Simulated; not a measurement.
# LuRu2Si2, r2SCAN: a self-consistent calculation at fixed positions

Program: an electronic-structure code (development build), plane waves with its own PAW datasets. The cell is a known structure type with other elements put in, then strained and with its atoms displaced. It was generated, and needn't be a real material.

## Input

Lengths are in Å, energies in eV and positions fractional. Keys for the starting density, mixing and convergence are left out.

```yaml
crystal:
  lattice:
    - [-0.019089, 4.188493, 0.009547]
    - [3.978131, -0.019089, -0.007689]
    - [1.988268, 2.07384, -4.613453]
  atoms:
    - { symbol: Lu, position: [0.067984, 0.969147, 0.979599] }
    - { symbol: Ru, position: [0.649546, 0.25186, 0.538496] }
    - { symbol: Ru, position: [0.233809, 0.779375, 0.519937] }
    - { symbol: Si, position: [0.29459, 0.409682, 0.334383] }
    - { symbol: Si, position: [0.642319, 0.664558, 0.729899] }
kpoints:
  mp_grid: { grid: [5, 5, 4], shift: [0.5, 0.0, 0.5] }
magnetization:
  spin_polarized: false
scf:
  occupations: { method: fermi_dirac }
  lower_state_search: "off"
hamiltonian:
  pseudopotentials: { kind: paw }
  xc: r2scan
basis:
  ecutwfc: 500
```

## Result

- Free energy: -27804.7947 eV per cell, -5560.9589 eV per atom (its zero depends on the PAW datasets)
- Energy extrapolated to zero smearing: -27804.7637 eV per cell
- Valence electrons: 65
- k-points at the start of the run: 50
- Spin: not polarised

Electrons near each atom are the smooth valence density's integral over a sphere (radii in Å: Lu 1.40, Ru 1.40, Si 1.40). The spheres may overlap, only waves up to 11 Å⁻¹ are summed, and the values aren't ionic charges.

| Atom | Electrons |
|---|---|
| Lu 1 | 23.05 |
| Ru 2 | 16.05 |
| Ru 3 | 16.05 |
| Si 4 | 4.82 |
| Si 5 | 4.46 |

Long-wave Fourier components of the smooth valence density, as its integral over the cell times exp(-iG·r), in electrons:

| h k l | d, Å | Re | Im |
|---|---|---|---|
| 0 0 1 | 4.614 | -6.08 | 7.69 |
| 1 0 0 | 3.821 | 10.2 | -10.7 |
| 1 0 1 | 3.807 | 20.7 | -4.85 |
| 0 1 1 | 3.658 | 16.0 | 6.92 |
| 0 1 0 | 3.648 | 18.3 | 4.05 |
| 1 -1 0 | 2.898 | -1.21 | -17.4 |
| 1 1 1 | 2.871 | 0.69 | -3.85 |
| 1 0 -1 | 2.485 | 18.2 | -4.89 |
| 1 0 2 | 2.474 | 13.6 | -2.78 |
| 1 -1 -1 | 2.461 | 22.6 | -1.36 |
| 1 -1 1 | 2.447 | 27.9 | -2.85 |
| 1 1 0 | 2.438 | 28.3 | 0.54 |
| 0 1 2 | 2.438 | 13.8 | 6.13 |
| 1 1 2 | 2.437 | 29.6 | -0.95 |

This state isn't known to be the ground state.
